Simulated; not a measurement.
# Pt2Nb2, r2SCAN: a self-consistent calculation at fixed positions

Program: an electronic-structure code (development build), plane waves with its own PAW datasets. The cell is disordered. It was generated, and needn't be a real material.

## Input

Lengths are in Å, energies in eV and positions fractional. Keys for the starting density, mixing and convergence are left out.

```yaml
crystal:
  lattice:
    - [3.883022, -0.36232, -0.027892]
    - [-0.005241, 4.137532, -1.104716]
    - [0.200089, 0.333992, 4.189686]
  atoms:
    - { symbol: Pt, position: [0.65372, 0.757283, 0.499797] }
    - { symbol: Pt, position: [0.332401, 0.674869, 0.992568] }
    - { symbol: Nb, position: [0.192755, 0.170868, 0.550066] }
    - { symbol: Nb, position: [0.741233, 0.242492, 0.076881] }
kpoints:
  mp_grid: { grid: [5, 4, 4], shift: [0.5, 0.0, 0.0] }
magnetization:
  spin_polarized: false
scf:
  occupations: { method: methfessel_paxton, width: 0.2034 }
  lower_state_search: "off"
hamiltonian:
  pseudopotentials: { kind: paw }
  xc: r2scan
basis:
  ecutwfc: 500
```

## Result

- Free energy: -34201.1583 eV per cell, -8550.2896 eV per atom (its zero depends on the PAW datasets)
- Energy extrapolated to zero smearing: -34201.1585 eV per cell
- Valence electrons: 62
- k-points at the start of the run: 42
- Spin: not polarised

Electrons near each atom are the smooth valence density's integral over a sphere (radii in Å: Pt 1.40, Nb 1.40). The spheres may overlap, only waves up to 11 Å⁻¹ are summed, and the values aren't ionic charges.

| Atom | Electrons |
|---|---|
| Pt 1 | 17.43 |
| Pt 2 | 17.39 |
| Nb 3 | 11.48 |
| Nb 4 | 11.46 |

Long-wave Fourier components of the smooth valence density, as the integral over the cell of the density times exp(-iG·r), in electrons:

| h k l | d, Å | Re | Im |
|---|---|---|---|
| 0 1 0 | 4.197 | -0.87 | 8.91 |
| 0 0 1 | 4.138 | -0.58 | -0.78 |
| 1 0 0 | 3.884 | -11.4 | -0.07 |
| 0 1 -1 | 3.250 | -7.02 | -2.31 |
| 1 -1 0 | 2.979 | 2.61 | 14.6 |
| 1 0 1 | 2.857 | 3.55 | -5.64 |
| 1 0 -1 | 2.808 | -6.80 | -6.80 |
| 1 1 0 | 2.737 | 3.55 | -9.63 |
| 0 1 1 | 2.715 | -9.01 | -0.81 |
| 1 -1 1 | 2.596 | -22.9 | 6.94 |
| 1 1 -1 | 2.401 | 21.7 | 11.1 |
| 1 -1 -1 | 2.272 | -18.7 | -1.01 |
| 1 1 1 | 2.181 | 21.2 | 4.54 |
| 0 2 0 | 2.099 | -17.2 | -8.79 |

This state isn't known to be the ground state.
